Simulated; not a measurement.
# ClH3Ba2, PBEsol with spin-orbit coupling: a self-consistent calculation at fixed positions

Program: an electronic-structure code (development build), plane waves with its own PAW datasets. The cell is a known structure type with other elements put in, at an estimated volume. It was generated, and needn't be a real material.

## Input

Lengths are in Å, energies in eV and positions fractional. Keys for the starting density, mixing and convergence are left out.

```yaml
crystal:
  lattice:
    - [2.208055, 3.824463, 0.0]
    - [-2.208055, 3.824463, 0.0]
    - [0.0, 0.0, 7.488686]
  atoms:
    - { symbol: Cl, position: [0.0, 0.0, 0.5] }
    - { symbol: H, position: [0.3333, 0.3334, 0.1455] }
    - { symbol: H, position: [0.6667, 0.6666, 0.8545] }
    - { symbol: H, position: [0.0, 0.0, 0.0] }
    - { symbol: Ba, position: [0.3333, 0.3334, 0.80057] }
    - { symbol: Ba, position: [0.6667, 0.6666, 0.19943] }
kpoints:
  mp_grid: { grid: [5, 5, 3], shift: [0.0, 0.0, 0.5] }
magnetization:
  noncollinear: true
  spin_orbit: true
scf:
  occupations: { method: fermi_dirac, width: 0.0695 }
hamiltonian:
  pseudopotentials: { kind: paw_fr }
  xc: pbesol
basis:
  ecutwfc: 420
```

## Result

- Free energy: -12848.7648 eV per cell, -2141.4608 eV per atom (its zero depends on the PAW datasets)
- Energy extrapolated to zero smearing: -12848.7648 eV per cell
- Valence electrons: 30
- k-points at the start of the run: 24
- Spin: spinor wavefunctions, with every site's spin moment under 0.01 μB

Electrons near each atom are the smooth valence density's integral over a sphere (radii in Å: Cl 1.28, H 0.66, Ba 1.40). The spheres may overlap, only waves up to 11 Å⁻¹ are summed, and the values aren't ionic charges.

| Atom | Electrons |
|---|---|
| Cl 1 | 6.18 |
| H 2 | 0.64 |
| H 3 | 0.64 |
| H 4 | 0.58 |
| Ba 5 | 7.35 |
| Ba 6 | 7.35 |

Long-wave Fourier components of the smooth valence density, as its integral over the cell times exp(-iG·r), in electrons:

| h k l | d, Å | Re | Im |
|---|---|---|---|
| 0 0 1 | 7.489 | 1.08 | 0.00 |
| 0 1 0 | 3.825 | -0.30 | 0.00 |
| 1 0 0 | 3.825 | -0.29 | 0.00 |
| 1 1 0 | 3.825 | -0.29 | 0.00 |
| 0 0 2 | 3.744 | -2.78 | 0.00 |
| 0 1 1 | 3.406 | 0.58 | 0.00 |
| 0 1 -1 | 3.406 | -10.9 | 0.00 |
| 1 0 1 | 3.406 | 0.58 | 0.00 |
| 1 0 -1 | 3.406 | -10.9 | 0.00 |
| 1 1 1 | 3.406 | -10.9 | 0.00 |
| 1 1 -1 | 3.406 | 0.58 | 0.00 |
| 0 1 2 | 2.675 | 7.56 | 0.00 |
| 0 1 -2 | 2.675 | 4.48 | 0.00 |
| 1 0 2 | 2.675 | 7.55 | 0.00 |

This state isn't known to be the ground state.
